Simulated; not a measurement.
# TeRu, PBE: a self-consistent calculation at fixed positions

Program: an electronic-structure code (development build), plane waves with its own PAW datasets. The cell is a known structure type with other elements put in, then strained and with its atoms displaced. It was generated, and needn't be a real material.

## Input

Lengths are in Å, energies in eV and positions fractional. Keys for the starting density, mixing and convergence are left out.

```yaml
crystal:
  lattice:
    - [-0.004841, 2.989507, 2.981903]
    - [2.965694, 0.006995, 2.970067]
    - [2.968909, 2.980886, 0.00378]
  atoms:
    - { symbol: Te, position: [0.546899, 0.415917, 0.459881] }
    - { symbol: Ru, position: [0.031197, 0.002339, 0.970456] }
kpoints:
  mp_grid: { grid: [5, 5, 5], shift: [0.0, 0.5, 0.5] }
magnetization:
  spin_polarized: false
scf:
  occupations: { method: fermi_dirac }
  lower_state_search: "off"
hamiltonian:
  pseudopotentials: { kind: paw }
  xc: pbe
basis:
  ecutwfc: 420
```

## Result

- Free energy: -12857.0700 eV per cell, -6428.5350 eV per atom (its zero depends on the PAW datasets)
- Energy extrapolated to zero smearing: -12857.0193 eV per cell
- Valence electrons: 32
- k-points at the start of the run: 63
- Spin: not polarised

Electrons near each atom are the smooth valence density's integral over a sphere (radii in Å: Te 1.40, Ru 1.40). The spheres may overlap, only waves up to 11 Å⁻¹ are summed, and the values aren't ionic charges.

| Atom | Electrons |
|---|---|
| Te 1 | 13.99 |
| Ru 2 | 14.78 |

Long-wave Fourier components of the smooth valence density, as its integral over the cell times exp(-iG·r), in electrons:

| h k l | d, Å | Re | Im |
|---|---|---|---|
| 1 0 0 | 3.445 | 0.64 | 0.94 |
| 1 1 1 | 3.438 | 1.58 | -5.22 |
| 0 0 1 | 3.432 | 0.54 | -0.61 |
| 0 1 0 | 3.427 | 1.80 | -5.49 |
| 1 0 1 | 2.982 | 18.8 | -0.49 |
| 1 1 0 | 2.974 | 18.3 | 0.10 |
| 0 1 1 | 2.970 | 16.0 | 8.04 |
| 2 1 1 | 2.111 | 12.5 | -0.19 |
| 1 -1 0 | 2.105 | 10.6 | -5.81 |
| 1 0 -1 | 2.104 | 11.3 | -5.68 |
| 1 1 2 | 2.104 | 11.0 | 5.29 |
| 0 1 -1 | 2.100 | 12.3 | 0.46 |
| 1 2 1 | 2.099 | 9.66 | 5.12 |
| 2 0 1 | 1.800 | -0.18 | 0.73 |

This state isn't known to be the ground state.
